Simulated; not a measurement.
# LaCuSn3, PBE: a self-consistent calculation at fixed positions

Program: an electronic-structure code (development build), plane waves with its own PAW datasets. The cell is a known structure type with other elements put in, then strained and with its atoms displaced. It was generated, and needn't be a real material.

## Input

Lengths are in Å, energies in eV and positions fractional. Keys for the starting density, mixing and convergence are left out.

```yaml
crystal:
  lattice:
    - [-0.044167, 4.558928, 0.009368]
    - [4.414734, -0.044167, 0.069725]
    - [2.100252, 2.245956, -5.513139]
  atoms:
    - { symbol: La, position: [0.14042, 0.148174, 0.728438] }
    - { symbol: Cu, position: [0.511287, 0.525315, 0.953041] }
    - { symbol: Sn, position: [0.904397, 0.387934, 0.214518] }
    - { symbol: Sn, position: [0.370796, 0.887523, 0.237587] }
    - { symbol: Sn, position: [0.744138, 0.772198, 0.503651] }
kpoints:
  mp_grid: { grid: [4, 4, 3], shift: [0.0, 0.5, 0.5] }
magnetization:
  spin_polarized: false
scf:
  occupations: { method: fermi_dirac }
  lower_state_search: "off"
hamiltonian:
  pseudopotentials: { kind: paw }
  xc: pbe
basis:
  ecutwfc: 420
```

## Result

- Free energy: -30948.1281 eV per cell, -6189.6256 eV per atom (its zero depends on the PAW datasets)
- Energy extrapolated to zero smearing: -30948.0759 eV per cell
- Valence electrons: 72
- k-points at the start of the run: 24
- Spin: not polarised

Electrons near each atom are the smooth valence density's integral over a sphere (radii in Å: La 1.40, Cu 1.40, Sn 1.40). The spheres may overlap, only waves up to 11 Å⁻¹ are summed, and the values aren't ionic charges.

| Atom | Electrons |
|---|---|
| La 1 | 8.22 |
| Cu 2 | 18.64 |
| Sn 3 | 12.47 |
| Sn 4 | 12.46 |
| Sn 5 | 12.63 |

Long-wave Fourier components of the smooth valence density, as its integral over the cell times exp(-iG·r), in electrons:

| h k l | d, Å | Re | Im |
|---|---|---|---|
| 0 0 1 | 5.551 | 7.48 | -9.83 |
| 1 0 0 | 4.223 | -11.4 | 5.01 |
| 1 0 1 | 4.210 | -12.1 | -9.93 |
| 0 1 0 | 4.145 | -11.1 | 7.81 |
| 0 1 1 | 4.057 | -14.4 | -9.09 |
| 1 -1 0 | 3.202 | 10.6 | 3.04 |
| 1 1 1 | 3.139 | 10.5 | -0.41 |
| 0 1 -1 | 2.880 | -18.0 | -3.95 |
| 1 0 -1 | 2.879 | -13.6 | -3.21 |
| 1 0 2 | 2.866 | -14.8 | 2.52 |
| 1 -1 1 | 2.797 | 2.53 | 22.7 |
| 0 1 2 | 2.793 | -15.9 | 4.91 |
| 0 0 2 | 2.775 | 1.63 | 2.13 |
| 1 1 0 | 2.763 | 2.89 | -20.6 |

This state isn't known to be the ground state.
